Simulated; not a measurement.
# HgAs2Sn6, PBE: a self-consistent calculation at fixed positions

Program: an electronic-structure code (development build), plane waves with its own PAW datasets. The cell is a known structure type with other elements put in, at an estimated volume. It was generated, and needn't be a real material.

## Input

Lengths are in Å, energies in eV and positions fractional. Keys for the starting density, mixing and convergence are left out.

```yaml
crystal:
  lattice:
    - [6.208226, 0.0, 0.0]
    - [-3.104113, 5.376486, 0.0]
    - [0.0, 0.0, 6.381153]
  atoms:
    - { symbol: Hg, position: [0.0, 0.0, 0.0] }
    - { symbol: As, position: [0.3333, 0.6667, 0.5] }
    - { symbol: As, position: [0.6667, 0.3333, 0.5] }
    - { symbol: Sn, position: [0.38, 0.0, 0.2955] }
    - { symbol: Sn, position: [0.0, 0.38, 0.2955] }
    - { symbol: Sn, position: [0.62, 0.62, 0.2955] }
    - { symbol: Sn, position: [0.0, 0.62, 0.7045] }
    - { symbol: Sn, position: [0.62, 0.0, 0.7045] }
    - { symbol: Sn, position: [0.38, 0.38, 0.7045] }
kpoints:
  mp_grid: { grid: [4, 4, 3], shift: [0.0, 0.0, 0.5] }
magnetization:
  spin_polarized: false
scf:
  occupations: { method: fermi_dirac }
  lower_state_search: "off"
hamiltonian:
  pseudopotentials: { kind: paw }
  xc: pbe
basis:
  ecutwfc: 420
```

## Result

- Free energy: -59656.0271 eV per cell, -6628.4475 eV per atom (its zero depends on the PAW datasets)
- Energy extrapolated to zero smearing: -59655.9411 eV per cell
- Valence electrons: 134
- k-points at the start of the run: 17
- Spin: not polarised

Electrons near each atom are the smooth valence density's integral over a sphere (radii in Å: Hg 1.40, As 1.40, Sn 1.40). The spheres may overlap, only waves up to 11 Å⁻¹ are summed, and the values aren't ionic charges.

| Atom | Electrons |
|---|---|
| Hg 1 | 18.61 |
| As 2 | 15.42 |
| As 3 | 15.42 |
| Sn 4 | 12.58 |
| Sn 5 | 12.58 |
| Sn 6 | 12.58 |
| Sn 7 | 12.58 |
| Sn 8 | 12.58 |
| Sn 9 | 12.58 |

Long-wave Fourier components of the smooth valence density, as its integral over the cell times exp(-iG·r), in electrons:

| h k l | d, Å | Re | Im |
|---|---|---|---|
| 0 0 1 | 6.381 | -29.6 | 0.00 |
| 1 0 0 | 5.377 | -6.38 | 0.00 |
| 0 1 0 | 5.377 | -6.38 | 0.00 |
| 1 -1 0 | 5.377 | -6.40 | 0.00 |
| 0 1 1 | 4.112 | 29.8 | 0.00 |
| 0 1 -1 | 4.112 | 29.8 | 0.00 |
| 1 0 1 | 4.112 | 29.8 | 0.00 |
| 1 0 -1 | 4.112 | 29.8 | 0.00 |
| 1 -1 1 | 4.112 | 29.8 | 0.00 |
| 1 -1 -1 | 4.112 | 29.8 | 0.00 |
| 0 0 2 | 3.191 | -8.92 | 0.00 |
| 1 1 0 | 3.104 | 10.1 | 0.00 |
| 2 -1 0 | 3.104 | 10.1 | 0.00 |
| 1 -2 0 | 3.104 | 10.1 | 0.00 |

This state isn't known to be the ground state.
